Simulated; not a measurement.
# Ir2Er, PBE: a self-consistent calculation at fixed positions

Program: an electronic-structure code (development build), plane waves with its own PAW datasets. The cell is a known structure type with other elements put in, at an estimated volume. It was generated, and needn't be a real material.

## Input

Lengths are in Å, energies in eV and positions fractional. Keys for the starting density, mixing and convergence are left out.

```yaml
crystal:
  lattice:
    - [0.0, 4.02528533, 0.0]
    - [4.02528533, 0.0, 0.0]
    - [2.01264317, 2.01264317, -4.92451972]
  atoms:
    - { symbol: Ir, position: [0.75, 0.25, 0.5], spin: 1, spin_axis: [0.35385, 0.35385, -0.86579] }
    - { symbol: Ir, position: [0.25, 0.75, 0.5], spin: -1, spin_axis: [0.35385, 0.35385, -0.86579] }
    - { symbol: Er, position: [0.0, 0.0, 0.0], spin: 3, spin_axis: [0.35385, 0.35385, -0.86579] }
kpoints:
  mp_grid: { grid: [5, 5, 4], shift: [0.5, 0.5, 0.0] }
magnetization:
  noncollinear: true
  spin_orbit: false
scf:
  occupations: { method: fermi_dirac }
hamiltonian:
  pseudopotentials: { kind: paw }
  xc: pbe
basis:
  ecutwfc: 420
```

## Result

- Free energy: -35957.0793 eV per cell, -11985.6931 eV per atom (its zero depends on the PAW datasets)
- Energy extrapolated to zero smearing: -35956.9579 eV per cell
- Valence electrons: 56
- k-points at the start of the run: 33
- Spin: spinor wavefunctions
- Total spin moment of the cell: about (1.0, 1.0, -2.5) μB

Electrons near each atom are the smooth valence density's integral over a sphere (radii in Å: Ir 1.40, Er 1.40). The spheres may overlap, only waves up to 11 Å⁻¹ are summed, and the values aren't ionic charges. The spin moments are the program's own, under a smooth weight round each atom that overlaps its neighbours', so an atom can show some of a neighbour's spin and they needn't add up to the total.

| Atom | Electrons | Spin moment (x, y, z), μB |
|---|---|---|
| Ir 1 | 15.66 | 0.04, 0.04, -0.11 |
| Ir 2 | 15.66 | 0.04, 0.04, -0.11 |
| Er 3 | 19.78 | 0.89, 0.89, -2.17 |

Long-wave Fourier components of the smooth valence density, as its integral over the cell times exp(-iG·r), in electrons:

| h k l | d, Å | Re | Im |
|---|---|---|---|
| 0 0 1 | 4.925 | -9.44 | 0.00 |
| 0 1 0 | 3.726 | 16.3 | 0.00 |
| 1 0 0 | 3.726 | 16.3 | 0.00 |
| 0 1 1 | 3.726 | 16.3 | 0.00 |
| 1 0 1 | 3.726 | 16.3 | 0.00 |
| 1 1 1 | 2.846 | -4.73 | 0.00 |
| 1 -1 0 | 2.846 | -4.73 | 0.00 |
| 0 1 -1 | 2.544 | 12.8 | 0.00 |
| 1 0 -1 | 2.544 | 12.8 | 0.00 |
| 0 1 2 | 2.544 | 12.8 | 0.00 |
| 1 0 2 | 2.544 | 12.8 | 0.00 |
| 1 1 0 | 2.464 | 28.3 | 0.00 |
| 1 1 2 | 2.464 | 28.4 | 0.00 |
| 1 -1 1 | 2.464 | 28.4 | 0.00 |

A later search on this cell and these settings reached a state 1.8 meV per atom lower, so the state above isn't the ground state. An open f shell has many self-consistent states, and a run often ends in a higher one.
